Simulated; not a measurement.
# Cu4Te6Zr2, a composed functional: a self-consistent calculation at fixed positions

Program: an electronic-structure code (development build), plane waves with its own PAW datasets. The cell is a known structure type with other elements put in, then strained and with its atoms displaced. It was generated, and needn't be a real material.

## Input

Lengths are in Å, energies in eV and positions fractional. Keys for the starting density, mixing and convergence are left out.

```yaml
crystal:
  lattice:
    - [0.127466, 4.117453, 0.051188]
    - [9.926314, -1.741351, 0.257543]
    - [0.689317, -0.062123, -7.035976]
  atoms:
    - { symbol: Cu, position: [0.905016, 0.871555, 0.205469] }
    - { symbol: Cu, position: [0.078465, 0.079994, 0.845703] }
    - { symbol: Te, position: [0.446842, 0.855579, 0.393315] }
    - { symbol: Te, position: [0.686485, 0.173817, 0.577479] }
    - { symbol: Te, position: [0.292518, 0.515227, 0.750995] }
    - { symbol: Te, position: [0.795357, 0.486449, 0.222525] }
    - { symbol: Cu, position: [0.37288, 0.594136, 0.422945] }
    - { symbol: Cu, position: [0.825854, 0.412808, 0.601732] }
    - { symbol: Te, position: [0.886083, 0.832038, 0.811919] }
    - { symbol: Te, position: [0.024434, 0.149993, 0.200246] }
    - { symbol: Zr, position: [0.358042, 0.710773, 0.107853] }
    - { symbol: Zr, position: [0.599836, 0.319733, 0.951079] }
kpoints:
  mp_grid: { grid: [5, 2, 3], shift: [0.5, 0.5, 0.5] }
magnetization:
  spin_polarized: false
scf:
  occupations: { method: fermi_dirac, width: 0.1202 }
  lower_state_search: "off"
hamiltonian:
  pseudopotentials: { kind: paw }
  xc: { exchange: b88, correlation: none }
basis:
  ecutwfc: 420
```

## Result

- Free energy: -76217.2930 eV per cell, -6351.4411 eV per atom (its zero depends on the PAW datasets)
- Energy extrapolated to zero smearing: -76217.2085 eV per cell
- Valence electrons: 196
- k-points at the start of the run: 15
- Spin: not polarised

Electrons near each atom are the smooth valence density's integral over a sphere (radii in Å: Cu 1.40, Te 1.40, Zr 1.40). The spheres may overlap, only waves up to 11 Å⁻¹ are summed, and the values aren't ionic charges.

| Atom | Electrons |
|---|---|
| Cu 1 | 18.83 |
| Cu 2 | 18.41 |
| Te 3 | 14.41 |
| Te 4 | 14.19 |
| Te 5 | 14.39 |
| Te 6 | 14.31 |
| Cu 7 | 18.79 |
| Cu 8 | 18.86 |
| Te 9 | 14.15 |
| Te 10 | 14.15 |
| Zr 11 | 10.14 |
| Zr 12 | 9.96 |

Long-wave Fourier components of the smooth valence density, as its integral over the cell times exp(-iG·r), in electrons:

| h k l | d, Å | Re | Im |
|---|---|---|---|
| 0 1 0 | 9.955 | -6.95 | 5.39 |
| 0 0 1 | 7.051 | -8.87 | -5.70 |
| 0 1 1 | 5.955 | 47.9 | -5.12 |
| 0 1 -1 | 5.572 | -4.09 | 4.29 |
| 0 2 0 | 4.977 | 13.1 | 5.06 |
| 0 2 1 | 4.208 | -7.26 | 10.7 |
| 1 0 0 | 4.078 | 17.6 | 15.5 |
| 1 -1 0 | 3.975 | 10.6 | 15.0 |
| 0 2 -1 | 3.938 | -12.8 | -7.36 |
| 1 1 0 | 3.600 | 48.0 | -11.1 |
| 1 0 -1 | 3.542 | 22.9 | -10.6 |
| 0 0 2 | 3.526 | -27.1 | 0.67 |
| 1 0 1 | 3.518 | 26.8 | -0.01 |
| 1 -1 -1 | 3.517 | 30.9 | -15.5 |

This state isn't known to be the ground state.
